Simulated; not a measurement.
# Nd2Cr4O8, r2SCAN: a self-consistent calculation at fixed positions

Program: an electronic-structure code (development build), plane waves with its own PAW datasets. The cell is a slab in vacuum. It was generated, and needn't be a real material.

## Input

Lengths are in Å, energies in eV and positions fractional. Keys for the starting density, mixing and convergence are left out.

```yaml
crystal:
  lattice:
    - [6.220366, 0.0, 0.0]
    - [-0.395192, -8.903314, 0.0]
    - [0.0, 0.0, 18.90189013]
  atoms:
    - { symbol: Nd, position: [0.374778, 0.770694, 0.54143924] }
    - { symbol: Nd, position: [0.881994, 0.018433, 0.54419426] }
    - { symbol: Cr, position: [0.616913, 0.39343, 0.54191918] }
    - { symbol: Cr, position: [0.112494, 0.386216, 0.54899643] }
    - { symbol: Cr, position: [0.840706, 0.645404, 0.46097883] }
    - { symbol: Cr, position: [0.357168, 0.166371, 0.45951284] }
    - { symbol: O, position: [0.068647, 0.629683, 0.54777111] }
    - { symbol: O, position: [0.570531, 0.160887, 0.55030952] }
    - { symbol: O, position: [0.366193, 0.920358, 0.45137591] }
    - { symbol: O, position: [0.869511, 0.868899, 0.44969048] }
    - { symbol: O, position: [0.669403, 0.611604, 0.54385378] }
    - { symbol: O, position: [0.148393, 0.170959, 0.54605949] }
    - { symbol: O, position: [0.858957, 0.424909, 0.48117357] }
    - { symbol: O, position: [0.363502, 0.378903, 0.47596862] }
kpoints:
  mp_grid: { grid: [3, 2, 1], shift: [0.5, 0.0, 0.0] }
magnetization:
  spin_polarized: false
scf:
  occupations: { method: fermi_dirac }
hamiltonian:
  pseudopotentials: { kind: paw }
  xc: r2scan
efield:
  axis: 3
  dipole_correction: true
basis:
  ecutwfc: 500
```

## Result

- Free energy: -32757.2497 eV per cell, -2339.8035 eV per atom (its zero depends on the PAW datasets)
- Energy extrapolated to zero smearing: -32756.6857 eV per cell
- Valence electrons: 132
- k-points at the start of the run: 4
- Spin: not polarised

Electrons near each atom are the smooth valence density's integral over a sphere (radii in Å: Nd 1.40, Cr 1.40, O 0.95). The spheres may overlap, only waves up to 11 Å⁻¹ are summed, and the values aren't ionic charges.

| Atom | Electrons |
|---|---|
| Nd 1 | 11.63 |
| Nd 2 | 11.68 |
| Cr 3 | 13.61 |
| Cr 4 | 13.27 |
| Cr 5 | 13.41 |
| Cr 6 | 13.20 |
| O 7 | 5.59 |
| O 8 | 5.58 |
| O 9 | 5.55 |
| O 10 | 5.57 |
| O 11 | 5.68 |
| O 12 | 5.72 |
| O 13 | 5.65 |
| O 14 | 5.63 |

Long-wave Fourier components of the smooth valence density, as its integral over the cell times exp(-iG·r), in electrons:

| h k l | d, Å | Re | Im |
|---|---|---|---|
| 0 0 1 | 18.902 | -126 | 9.80 |
| 0 0 2 | 9.451 | 108 | -17.6 |
| 0 1 0 | 8.903 | -10.6 | -8.50 |
| 0 1 1 | 8.055 | 14.4 | 4.16 |
| 0 1 -1 | 8.055 | 6.72 | 12.3 |
| 0 1 2 | 6.481 | -17.3 | -0.02 |
| 0 1 -2 | 6.481 | -3.27 | -15.0 |
| 0 0 3 | 6.301 | -82.2 | 22.2 |
| 1 0 0 | 6.214 | 0.15 | 1.11 |
| 1 0 1 | 5.903 | 0.08 | 0.04 |
| 1 0 -1 | 5.903 | -0.12 | -2.37 |
| 1 -1 0 | 5.205 | 8.46 | -17.8 |
| 1 0 2 | 5.192 | -0.49 | -0.86 |
| 1 0 -2 | 5.192 | -0.20 | 3.50 |

This state isn't known to be the ground state.
